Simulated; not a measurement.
# Cl16, a composed functional: a self-consistent calculation at fixed positions

Program: an electronic-structure code (development build), plane waves with its own PAW datasets. The cell matches entry 1010068 of the Crystallography Open Database, at 1.040 times its volume per atom.

## Input

Lengths are in Å, energies in eV and positions fractional. Keys for the starting density, mixing and convergence are left out.

```yaml
crystal:
  lattice:
    - [8.67305164, 0.0, 0.0]
    - [0.0, 8.67305164, 0.0]
    - [0.0, 0.0, 6.20082664]
  atoms:
    - { symbol: Cl, position: [0.125, 0.167, 0.107] }
    - { symbol: Cl, position: [0.333, 0.625, 0.607] }
    - { symbol: Cl, position: [0.875, 0.833, 0.107] }
    - { symbol: Cl, position: [0.667, 0.375, 0.607] }
    - { symbol: Cl, position: [0.625, 0.333, 0.893] }
    - { symbol: Cl, position: [0.833, 0.875, 0.393] }
    - { symbol: Cl, position: [0.375, 0.667, 0.893] }
    - { symbol: Cl, position: [0.167, 0.125, 0.393] }
    - { symbol: Cl, position: [0.375, 0.333, 0.393] }
    - { symbol: Cl, position: [0.167, 0.875, 0.893] }
    - { symbol: Cl, position: [0.625, 0.667, 0.393] }
    - { symbol: Cl, position: [0.833, 0.125, 0.893] }
    - { symbol: Cl, position: [0.875, 0.167, 0.607] }
    - { symbol: Cl, position: [0.667, 0.625, 0.107] }
    - { symbol: Cl, position: [0.125, 0.833, 0.607] }
    - { symbol: Cl, position: [0.333, 0.375, 0.107] }
kpoints:
  mp_grid: { grid: [2, 2, 3], shift: [0.0, 0.0, 0.0] }
magnetization:
  spin_polarized: false
scf:
  occupations: { method: fermi_dirac }
  lower_state_search: "off"
hamiltonian:
  pseudopotentials: { kind: paw }
  xc: { exchange: slater, correlation: pbe }
basis:
  ecutwfc: 420
```

## Result

- Free energy: -16404.0091 eV per cell, -1025.2506 eV per atom (its zero depends on the PAW datasets)
- Energy extrapolated to zero smearing: -16403.9538 eV per cell
- Valence electrons: 112
- k-points at the start of the run: 6
- Spin: not polarised

Electrons near each atom are the smooth valence density's integral over a sphere (radii in Å: Cl 1.28). The spheres may overlap, only waves up to 11 Å⁻¹ are summed, and the values aren't ionic charges.

| Atom | Electrons |
|---|---|
| Cl 1 | 6.52 |
| Cl 2 | 6.52 |
| Cl 3 | 6.52 |
| Cl 4 | 6.52 |
| Cl 5 | 6.52 |
| Cl 6 | 6.52 |
| Cl 7 | 6.52 |
| Cl 8 | 6.52 |
| Cl 9 | 6.52 |
| Cl 10 | 6.52 |
| Cl 11 | 6.52 |
| Cl 12 | 6.52 |
| Cl 13 | 6.52 |
| Cl 14 | 6.52 |
| Cl 15 | 6.52 |
| Cl 16 | 6.52 |

Long-wave Fourier components of the smooth valence density, as its integral over the cell times exp(-iG·r), in electrons:

| h k l | d, Å | Re | Im |
|---|---|---|---|
| 1 1 0 | 6.133 | 33.1 | 0.00 |
| 1 -1 0 | 6.133 | 33.1 | 0.00 |
| 1 1 1 | 4.360 | 0.00 | 30.4 |
| 1 1 -1 | 4.360 | 0.00 | -30.4 |
| 1 -1 1 | 4.360 | 0.00 | -30.4 |
| 1 -1 -1 | 4.360 | 0.00 | 30.4 |
| 0 2 0 | 4.337 | -19.4 | 0.00 |
| 2 0 0 | 4.337 | -19.4 | 0.00 |
| 1 2 1 | 3.288 | 5.94 | 0.00 |
| 1 2 -1 | 3.288 | 5.94 | 0.00 |
| 1 -2 1 | 3.288 | -5.94 | 0.00 |
| 1 -2 -1 | 3.288 | -5.94 | 0.00 |
| 2 1 1 | 3.288 | -5.94 | 0.00 |
| 2 1 -1 | 3.288 | -5.94 | 0.00 |

This state isn't known to be the ground state.
